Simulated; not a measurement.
# In2HgAu4, r2SCAN: a self-consistent calculation at fixed positions

Program: an electronic-structure code (development build), plane waves with its own PAW datasets. The cell is a known structure type with other elements put in, then strained and with its atoms displaced. It was generated, and needn't be a real material.

## Input

Lengths are in Å, energies in eV and positions fractional. Keys for the starting density, mixing and convergence are left out.

```yaml
crystal:
  lattice:
    - [-0.014312, 5.443047, -0.029928]
    - [5.486972, -0.014312, -0.022571]
    - [2.758897, 2.744291, -5.503503]
  atoms:
    - { symbol: In, position: [0.76566, 0.248424, 0.477775] }
    - { symbol: Hg, position: [0.990963, 0.98322, 0.003621] }
    - { symbol: Au, position: [0.365649, 0.405479, 0.732333] }
    - { symbol: Au, position: [0.588823, 0.089747, 0.265464] }
    - { symbol: Au, position: [0.911959, 0.886476, 0.724276] }
    - { symbol: Au, position: [0.131364, 0.600079, 0.298092] }
    - { symbol: In, position: [0.482511, 0.509021, 0.01196] }
kpoints:
  mp_grid: { grid: [4, 4, 4], shift: [0.0, 0.0, 0.0] }
magnetization:
  spin_polarized: false
scf:
  occupations: { method: tetrahedron }
  lower_state_search: "off"
hamiltonian:
  pseudopotentials: { kind: paw }
  xc: r2scan
basis:
  ecutwfc: 500
```

## Result

- Free energy: -77700.1354 eV per cell, -11100.0193 eV per atom (its zero depends on the PAW datasets)
- Valence electrons: 122
- k-points at the start of the run: 36
- Spin: not polarised

Electrons near each atom are the smooth valence density's integral over a sphere (radii in Å: In 1.40, Hg 1.40, Au 1.40). The spheres may overlap, only waves up to 11 Å⁻¹ are summed, and the values aren't ionic charges.

| Atom | Electrons |
|---|---|
| In 1 | 12.08 |
| Hg 2 | 19.09 |
| Au 3 | 18.01 |
| Au 4 | 18.11 |
| Au 5 | 18.17 |
| Au 6 | 18.21 |
| In 7 | 11.96 |

Long-wave Fourier components of the smooth valence density, as its integral over the cell times exp(-iG·r), in electrons:

| h k l | d, Å | Re | Im |
|---|---|---|---|
| 0 0 1 | 5.477 | 6.36 | -2.15 |
| 0 1 1 | 4.922 | 5.80 | 7.99 |
| 1 0 1 | 4.896 | 4.55 | -1.61 |
| 0 1 0 | 4.890 | 5.67 | -5.68 |
| 1 0 0 | 4.853 | 7.48 | 3.37 |
| 1 -1 0 | 3.874 | 14.5 | 5.69 |
| 1 1 1 | 3.854 | 13.8 | 5.96 |
| 1 1 2 | 3.172 | 27.2 | -45.2 |
| 1 -1 1 | 3.166 | 31.3 | 46.8 |
| 1 -1 -1 | 3.160 | 28.6 | -48.6 |
| 1 1 0 | 3.132 | 26.9 | 48.6 |
| 0 1 2 | 3.051 | 4.88 | -9.56 |
| 1 0 2 | 3.048 | 8.83 | 12.8 |
| 0 1 -1 | 3.028 | 8.17 | 8.69 |

This state isn't known to be the ground state.
